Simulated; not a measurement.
# Ag2Cd4Ga2Se8, r2SCAN: a self-consistent calculation at fixed positions

Program: an electronic-structure code (development build), plane waves with its own PAW datasets. The cell is a known structure type with other elements put in, at an estimated volume, with no exact symmetry. It was generated, and needn't be a real material.

## Input

Lengths are in Å, energies in eV and positions fractional. Keys for the starting density, mixing and convergence are left out.

```yaml
crystal:
  lattice:
    - [8.29866089, -0.02815288, -0.00129483]
    - [-0.02400159, 7.1149983, -0.04330113]
    - [-0.00105016, -0.04119175, 6.79972849]
  atoms:
    - { symbol: Ag, position: [0.992943, 0.350871, 0.522085] }
    - { symbol: Ag, position: [0.47209, 0.667859, 0.019002] }
    - { symbol: Cd, position: [0.243437, 0.849771, 0.526047] }
    - { symbol: Cd, position: [0.213362, 0.198722, 0.977932] }
    - { symbol: Cd, position: [0.754668, 0.774078, 0.505975] }
    - { symbol: Cd, position: [0.759355, 0.160555, 0.013274] }
    - { symbol: Ga, position: [0.50837, 0.312009, 0.51289] }
    - { symbol: Ga, position: [0.99592, 0.677653, 0.047567] }
    - { symbol: Se, position: [0.261173, 0.154777, 0.390863] }
    - { symbol: Se, position: [0.253697, 0.813792, 0.914709] }
    - { symbol: Se, position: [0.741736, 0.161031, 0.393389] }
    - { symbol: Se, position: [0.781515, 0.830234, 0.904352] }
    - { symbol: Se, position: [0.995875, 0.675795, 0.400882] }
    - { symbol: Se, position: [0.51213, 0.338698, 0.857435] }
    - { symbol: Se, position: [0.489419, 0.633129, 0.348551] }
    - { symbol: Se, position: [0.979306, 0.399354, 0.849461] }
kpoints:
  mp_grid: { grid: [2, 3, 3], shift: [0.0, 0.5, 0.5] }
magnetization:
  spin_polarized: false
scf:
  occupations: { method: cold, width: 0.1885 }
  lower_state_search: "off"
hamiltonian:
  pseudopotentials: { kind: paw }
  xc: r2scan
basis:
  ecutwfc: 500
```

## Result

- Free energy: -99692.7010 eV per cell, -6230.7938 eV per atom (its zero depends on the PAW datasets)
- Energy extrapolated to zero smearing: -99692.7010 eV per cell
- Valence electrons: 272
- k-points at the start of the run: 10
- Spin: not polarised

Electrons near each atom are the smooth valence density's integral over a sphere (radii in Å: Ag 1.40, Cd 1.40, Ga 1.40, Se 1.40). The spheres may overlap, only waves up to 11 Å⁻¹ are summed, and the values aren't ionic charges.

| Atom | Electrons |
|---|---|
| Ag 1 | 18.30 |
| Ag 2 | 18.47 |
| Cd 3 | 18.84 |
| Cd 4 | 18.60 |
| Cd 5 | 18.89 |
| Cd 6 | 18.80 |
| Ga 7 | 12.12 |
| Ga 8 | 12.19 |
| Se 9 | 15.18 |
| Se 10 | 15.34 |
| Se 11 | 15.16 |
| Se 12 | 15.21 |
| Se 13 | 15.47 |
| Se 14 | 15.16 |
| Se 15 | 15.27 |
| Se 16 | 15.35 |

Long-wave Fourier components of the smooth valence density, as the integral over the cell of the density times exp(-iG·r), in electrons:

| h k l | d, Å | Re | Im |
|---|---|---|---|
| 1 0 0 | 8.299 | 7.61 | 1.32 |
| 0 1 0 | 7.114 | -6.84 | 5.56 |
| 0 0 1 | 6.799 | -1.25 | 2.70 |
| 1 -1 0 | 5.419 | -3.07 | -2.74 |
| 1 1 0 | 5.383 | 1.89 | -5.01 |
| 1 0 -1 | 5.260 | -9.21 | -9.10 |
| 1 0 1 | 5.258 | -5.38 | 4.23 |
| 0 1 -1 | 4.946 | -8.02 | 0.94 |
| 0 1 1 | 4.886 | 9.60 | -7.23 |
| 1 -1 1 | 4.257 | 9.02 | 14.5 |
| 1 1 -1 | 4.240 | 11.0 | 11.0 |
| 1 -1 -1 | 4.220 | -1.02 | 24.2 |
| 1 1 1 | 4.201 | 15.4 | -2.24 |
| 2 0 0 | 4.149 | -11.3 | 10.2 |

This state isn't known to be the ground state.
